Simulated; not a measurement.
# MnCo, PBEsol: a self-consistent calculation at fixed positions

Program: an electronic-structure code (development build), plane waves with its own PAW datasets. The cell is a known structure type with other elements put in, at an estimated volume, with no exact symmetry. It was generated, and needn't be a real material.

## Input

Lengths are in Å, energies in eV and positions fractional. Keys for the starting density, mixing and convergence are left out.

```yaml
crystal:
  lattice:
    - [2.56960928, 0.0304259, -0.06460308]
    - [-0.01237407, 2.57525779, -0.10771341]
    - [0.08383886, -0.00440585, 3.45338715]
  atoms:
    - { symbol: Mn, position: [0.013213183, 0.008920111, 0.987797059], spin: 3.31, spin_axis: [0.0, 0.0, 1.0] }
    - { symbol: Co, position: [0.521004215, 0.493266449, 0.485980136], spin: 2.2, spin_axis: [0.86603, 0.0, 0.5] }
kpoints:
  mp_grid: { grid: [7, 7, 5], shift: [0.5, 0.5, 0.5] }
magnetization:
  noncollinear: true
  spin_orbit: false
scf:
  occupations: { method: fermi_dirac }
hamiltonian:
  pseudopotentials: { kind: paw }
  xc: pbesol
basis:
  ecutwfc: 420
```

## Result

The moments were held by a constraint that the input above leaves out: spin_locking {"lock_directions": true}.

- Free energy: -8961.5072 eV per cell, -4480.7536 eV per atom (its zero depends on the PAW datasets)
- Energy extrapolated to zero smearing: -8961.4528 eV per cell
- Valence electrons: 32
- k-points at the start of the run: 123
- Spin: spinor wavefunctions
- Total spin moment of the cell: about (0.0, 0.0, 1.5) μB

Electrons near each atom are the smooth valence density's integral over a sphere (radii in Å: Mn 1.40, Co 1.39). The spheres may overlap, only waves up to 11 Å⁻¹ are summed, and the values aren't ionic charges. The spin moments are the program's own, under a smooth weight round each atom that overlaps its neighbours', so an atom can show some of a neighbour's spin and they needn't add up to the total.

| Atom | Electrons | Spin moment (x, y, z), μB |
|---|---|---|
| Mn 1 | 14.94 | 0.00, 0.00, 1.39 |
| Co 2 | 17.06 | 0.00, 0.00, 0.04 |

Long-wave Fourier components of the smooth valence density, as its integral over the cell times exp(-iG·r), in electrons:

| h k l | d, Å | Re | Im |
|---|---|---|---|
| 0 0 1 | 3.451 | -2.17 | -0.32 |
| 0 1 0 | 2.575 | -2.20 | -1.02 |
| 1 0 0 | 2.571 | -2.13 | 0.74 |
| 0 1 -1 | 2.108 | 17.7 | -1.49 |
| 1 0 -1 | 2.062 | 17.1 | -3.34 |
| 1 0 1 | 2.061 | 17.4 | -0.48 |
| 0 1 1 | 2.022 | 17.0 | 1.40 |
| 1 1 0 | 1.827 | 15.3 | -1.71 |
| 1 -1 0 | 1.812 | 15.2 | -1.69 |
| 0 0 2 | 1.726 | 14.3 | 2.41 |
| 1 1 -1 | 1.635 | -1.97 | 0.13 |
| 1 -1 1 | 1.625 | -1.93 | 0.95 |
| 1 1 1 | 1.594 | -1.95 | -0.34 |
| 1 -1 -1 | 1.585 | -1.70 | 1.37 |
